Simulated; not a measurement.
# Lu2Br2O2, r2SCAN: a self-consistent calculation at fixed positions

Program: an electronic-structure code (development build), plane waves with its own PAW datasets. The cell is strained, with displaced atoms. It was generated, and needn't be a real material.

## Input

Lengths are in Å, energies in eV and positions fractional. Keys for the starting density, mixing and convergence are left out.

```yaml
crystal:
  lattice:
    - [3.755165, 8.1e-05, 0.001978]
    - [8.1e-05, 3.756635, 0.00151]
    - [0.004388, 0.00335, 8.327144]
  atoms:
    - { symbol: Lu, position: [0.732948, 0.765164, 0.362858] }
    - { symbol: Lu, position: [0.248752, 0.24168, 0.630539] }
    - { symbol: Br, position: [0.234625, 0.234444, 0.173434] }
    - { symbol: Br, position: [0.765704, 0.735837, 0.82562] }
    - { symbol: O, position: [0.747989, 0.243082, 0.494568] }
    - { symbol: O, position: [0.268048, 0.758207, 0.495077] }
kpoints:
  mp_grid: { grid: [5, 5, 2], shift: [0.0, 0.0, 0.5] }
magnetization:
  spin_polarized: false
scf:
  occupations: { method: fermi_dirac }
  lower_state_search: "off"
hamiltonian:
  pseudopotentials: { kind: paw }
  xc: r2scan
basis:
  ecutwfc: 500
```

## Result

- Free energy: -36223.8005 eV per cell, -6037.3001 eV per atom (its zero depends on the PAW datasets)
- Energy extrapolated to zero smearing: -36223.8005 eV per cell
- Valence electrons: 76
- k-points at the start of the run: 25
- Spin: not polarised

Electrons near each atom are the smooth valence density's integral over a sphere (radii in Å: Lu 1.40, Br 1.40, O 0.95). The spheres may overlap, only waves up to 11 Å⁻¹ are summed, and the values aren't ionic charges.

| Atom | Electrons |
|---|---|
| Lu 1 | 23.11 |
| Lu 2 | 23.02 |
| Br 3 | 6.16 |
| Br 4 | 6.14 |
| O 5 | 5.85 |
| O 6 | 5.86 |

Long-wave Fourier components of the smooth valence density, as its integral over the cell times exp(-iG·r), in electrons:

| h k l | d, Å | Re | Im |
|---|---|---|---|
| 0 0 1 | 8.327 | -37.1 | -1.02 |
| 0 0 2 | 4.164 | 1.16 | 0.49 |
| 0 1 0 | 3.757 | 3.36 | -0.05 |
| 1 0 0 | 3.755 | -1.75 | -0.07 |
| 0 1 1 | 3.425 | 18.6 | -0.68 |
| 1 0 1 | 3.425 | 23.1 | 2.20 |
| 0 1 -1 | 3.423 | -23.1 | 1.84 |
| 1 0 -1 | 3.422 | -18.8 | -1.05 |
| 0 1 2 | 2.790 | -36.6 | -1.05 |
| 1 0 2 | 2.790 | -37.4 | -3.25 |
| 0 1 -2 | 2.788 | 36.8 | -1.72 |
| 1 0 -2 | 2.787 | 36.1 | 0.55 |
| 0 0 3 | 2.776 | 13.4 | 0.78 |
| 1 1 0 | 2.656 | -27.8 | -2.00 |

This state isn't known to be the ground state.
